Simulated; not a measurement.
# Cu6S8, a composed functional: a self-consistent calculation at fixed positions

Program: an electronic-structure code (development build), plane waves with its own PAW datasets. The cell is a known structure type with other elements put in, at an estimated volume. It was generated, and needn't be a real material.

## Input

Lengths are in Å, energies in eV and positions fractional. Keys for the starting density, mixing and convergence are left out.

```yaml
crystal:
  lattice:
    - [0.0, 5.11124835, 5.11124835]
    - [5.11124835, 0.0, 5.11124835]
    - [5.11124835, 5.11124835, 0.0]
  atoms:
    - { symbol: Cu, position: [0.125, 0.125, 0.125] }
    - { symbol: Cu, position: [0.875, 0.875, 0.875] }
    - { symbol: Cu, position: [0.5, 0.5, 0.5] }
    - { symbol: Cu, position: [0.0, 0.5, 0.5] }
    - { symbol: Cu, position: [0.5, 0.5, 0.0] }
    - { symbol: Cu, position: [0.5, 0.0, 0.5] }
    - { symbol: S, position: [0.2559, 0.2559, 0.2559] }
    - { symbol: S, position: [0.2677, 0.7441, 0.7441] }
    - { symbol: S, position: [0.2559, 0.2559, 0.7323] }
    - { symbol: S, position: [0.7441, 0.2677, 0.7441] }
    - { symbol: S, position: [0.7323, 0.2559, 0.2559] }
    - { symbol: S, position: [0.7441, 0.7441, 0.7441] }
    - { symbol: S, position: [0.2559, 0.7323, 0.2559] }
    - { symbol: S, position: [0.7441, 0.7441, 0.2677] }
kpoints:
  mp_grid: { grid: [3, 3, 3], shift: [0.0, 0.0, 0.0] }
magnetization:
  spin_polarized: false
scf:
  occupations: { method: fermi_dirac }
  lower_state_search: "off"
hamiltonian:
  pseudopotentials: { kind: paw }
  xc: { exchange: pbe, correlation: lda }
basis:
  ecutwfc: 420
```

## Result

- Free energy: -47293.3443 eV per cell, -3378.0960 eV per atom (its zero depends on the PAW datasets)
- Energy extrapolated to zero smearing: -47293.1060 eV per cell
- Valence electrons: 162
- k-points at the start of the run: 4
- Spin: not polarised

Electrons near each atom are the smooth valence density's integral over a sphere (radii in Å: Cu 1.40, S 1.32). The spheres may overlap, only waves up to 11 Å⁻¹ are summed, and the values aren't ionic charges.

| Atom | Electrons |
|---|---|
| Cu 1 | 18.69 |
| Cu 2 | 18.69 |
| Cu 3 | 18.44 |
| Cu 4 | 18.44 |
| Cu 5 | 18.44 |
| Cu 6 | 18.44 |
| S 7 | 5.25 |
| S 8 | 5.25 |
| S 9 | 5.25 |
| S 10 | 5.25 |
| S 11 | 5.25 |
| S 12 | 5.25 |
| S 13 | 5.25 |
| S 14 | 5.25 |

Long-wave Fourier components of the smooth valence density, as its integral over the cell times exp(-iG·r), in electrons:

| h k l | d, Å | Re | Im |
|---|---|---|---|
| 0 0 1 | 5.902 | -12.4 | 0.00 |
| 0 1 0 | 5.902 | -12.4 | 0.00 |
| 1 0 0 | 5.902 | -12.4 | 0.00 |
| 1 1 1 | 5.902 | 12.4 | 0.00 |
| 0 1 -1 | 3.614 | 31.3 | 0.00 |
| 1 0 -1 | 3.614 | 31.3 | 0.00 |
| 1 1 2 | 3.614 | -31.3 | 0.00 |
| 1 -1 0 | 3.614 | 31.3 | 0.00 |
| 1 2 1 | 3.614 | -31.3 | 0.00 |
| 2 1 1 | 3.614 | -31.3 | 0.00 |
| 0 1 2 | 3.082 | -49.7 | 0.00 |
| 0 2 1 | 3.082 | -49.7 | 0.00 |
| 1 0 2 | 3.082 | -49.7 | 0.00 |
| 1 1 -1 | 3.082 | 49.7 | 0.00 |

This state isn't known to be the ground state.
